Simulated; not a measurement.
# Sn4Co4Er4, PBE: a self-consistent calculation at fixed positions

Program: an electronic-structure code (development build), plane waves with its own PAW datasets. The cell is strained, with displaced atoms. It was generated, and needn't be a real material.

## Input

Lengths are in Å, energies in eV and positions fractional. Keys for the starting density, mixing and convergence are left out.

```yaml
crystal:
  lattice:
    - [7.045253, -0.041405, -0.009468]
    - [-0.026212, 4.371646, 0.029814]
    - [-0.009926, 0.049377, 7.223221]
  atoms:
    - { symbol: Sn, position: [0.76866, 0.288017, 0.604722] }
    - { symbol: Sn, position: [0.768531, 0.712394, 0.141106] }
    - { symbol: Sn, position: [0.270036, 0.256422, 0.881636] }
    - { symbol: Sn, position: [0.251153, 0.699135, 0.358598] }
    - { symbol: Co, position: [0.139801, 0.270587, 0.592656] }
    - { symbol: Co, position: [0.369041, 0.786118, 0.046298] }
    - { symbol: Co, position: [0.667778, 0.233335, 0.938022] }
    - { symbol: Co, position: [0.824646, 0.745119, 0.442475] }
    - { symbol: Er, position: [0.0386, 0.278667, 0.183744] }
    - { symbol: Er, position: [0.506791, 0.731, 0.667714] }
    - { symbol: Er, position: [0.531921, 0.247493, 0.311196] }
    - { symbol: Er, position: [0.004002, 0.765067, 0.844188] }
kpoints:
  mp_grid: { grid: [3, 4, 3], shift: [0.5, 0.5, 0.0] }
magnetization:
  spin_polarized: false
scf:
  occupations: { method: fermi_dirac }
  lower_state_search: "off"
hamiltonian:
  pseudopotentials: { kind: paw }
  xc: pbe
basis:
  ecutwfc: 420
```

## Result

- Free energy: -92944.8223 eV per cell, -7745.4019 eV per atom (its zero depends on the PAW datasets)
- Energy extrapolated to zero smearing: -92943.6914 eV per cell
- Valence electrons: 212
- k-points at the start of the run: 18
- Spin: not polarised

Electrons near each atom are the smooth valence density's integral over a sphere (radii in Å: Sn 1.40, Co 1.39, Er 1.40). The spheres may overlap, only waves up to 11 Å⁻¹ are summed, and the values aren't ionic charges.

| Atom | Electrons |
|---|---|
| Sn 1 | 12.76 |
| Sn 2 | 12.78 |
| Sn 3 | 12.74 |
| Sn 4 | 12.62 |
| Co 5 | 16.75 |
| Co 6 | 16.76 |
| Co 7 | 16.59 |
| Co 8 | 17.03 |
| Er 9 | 20.31 |
| Er 10 | 20.19 |
| Er 11 | 20.25 |
| Er 12 | 20.20 |

Long-wave Fourier components of the smooth valence density, as its integral over the cell times exp(-iG·r), in electrons:

| h k l | d, Å | Re | Im |
|---|---|---|---|
| 0 0 1 | 7.223 | 3.00 | -1.52 |
| 1 0 0 | 7.045 | -0.26 | 3.61 |
| 1 0 -1 | 5.050 | -1.64 | -9.71 |
| 1 0 1 | 5.037 | 3.83 | -6.55 |
| 0 1 0 | 4.371 | -9.64 | -0.61 |
| 0 1 1 | 3.762 | -0.69 | 3.21 |
| 1 -1 0 | 3.734 | -1.89 | 2.81 |
| 0 1 -1 | 3.717 | 18.4 | -3.48 |
| 1 1 0 | 3.695 | -6.63 | -3.83 |
| 0 0 2 | 3.611 | -0.56 | -0.80 |
| 2 0 0 | 3.522 | 5.70 | -9.71 |
| 1 -1 -1 | 3.335 | -12.7 | -14.0 |
| 1 1 1 | 3.303 | 14.5 | 8.42 |
| 1 -1 1 | 3.300 | -18.8 | -2.96 |

This state isn't known to be the ground state.
